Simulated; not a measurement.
# N5P3, BLYP: a self-consistent calculation at fixed positions

Program: an electronic-structure code (development build), plane waves with its own PAW datasets. The cell is strained, with displaced atoms. It was generated, and needn't be a real material.

## Input

Lengths are in Å, energies in eV and positions fractional. Keys for the starting density, mixing and convergence are left out.

```yaml
crystal:
  lattice:
    - [0.014342, 2.652322, 0.027766]
    - [-0.023346, 0.046757, 4.498382]
    - [6.65866, 1.338106, -2.269455]
  atoms:
    - { symbol: "N", position: [0.156571, 0.010616, 0.783231] }
    - { symbol: "N", position: [0.887648, 0.224185, 0.191678] }
    - { symbol: "N", position: [0.492852, 0.528034, 0.992157] }
    - { symbol: P, position: [0.771217, 0.785863, 0.623263] }
    - { symbol: P, position: [0.326627, 0.08673, 0.362744] }
    - { symbol: P, position: [0.010347, 0.265616, 0.991976] }
    - { symbol: "N", position: [0.78489, 0.911251, 0.441517] }
    - { symbol: "N", position: [0.248089, 0.524237, 0.58725] }
kpoints:
  mp_grid: { grid: [7, 4, 3], shift: [0.5, 0.0, 0.5] }
magnetization:
  spin_polarized: false
scf:
  occupations: { method: fermi_dirac }
  lower_state_search: "off"
hamiltonian:
  pseudopotentials: { kind: paw }
  xc: blyp
basis:
  ecutwfc: 420
```

## Result

- Free energy: -4201.6244 eV per cell, -525.2030 eV per atom (its zero depends on the PAW datasets)
- Energy extrapolated to zero smearing: -4201.6161 eV per cell
- Valence electrons: 40
- k-points at the start of the run: 43
- Spin: not polarised

Electrons near each atom are the smooth valence density's integral over a sphere (radii in Å: N 1.02, P 1.39). The spheres may overlap, only waves up to 11 Å⁻¹ are summed, and the values aren't ionic charges.

| Atom | Electrons |
|---|---|
| N 1 | 5.48 |
| N 2 | 5.30 |
| N 3 | 4.95 |
| P 4 | 7.55 |
| P 5 | 5.83 |
| P 6 | 7.99 |
| N 7 | 5.54 |
| N 8 | 5.17 |

Long-wave Fourier components of the smooth valence density, as its integral over the cell times exp(-iG·r), in electrons:

| h k l | d, Å | Re | Im |
|---|---|---|---|
| 0 0 1 | 6.639 | -2.29 | 1.16 |
| 0 1 -1 | 4.273 | 0.91 | -5.57 |
| 0 1 0 | 4.246 | 2.61 | -2.33 |
| 0 0 2 | 3.320 | 3.50 | -1.32 |
| 0 1 -2 | 3.171 | -6.62 | -3.31 |
| 0 1 1 | 3.138 | -8.21 | -6.24 |
| 1 0 1 | 2.606 | 4.49 | -0.70 |
| 1 0 0 | 2.595 | 2.61 | -0.76 |
| 1 1 0 | 2.305 | 4.03 | -0.06 |
| 0 1 -3 | 2.297 | -6.33 | 8.86 |
| 1 0 2 | 2.286 | -4.84 | 0.51 |
| 0 1 2 | 2.276 | -5.97 | 7.87 |
| 1 0 -1 | 2.264 | -6.34 | 0.05 |
| 1 -1 1 | 2.264 | 3.30 | 0.58 |

This state isn't known to be the ground state.
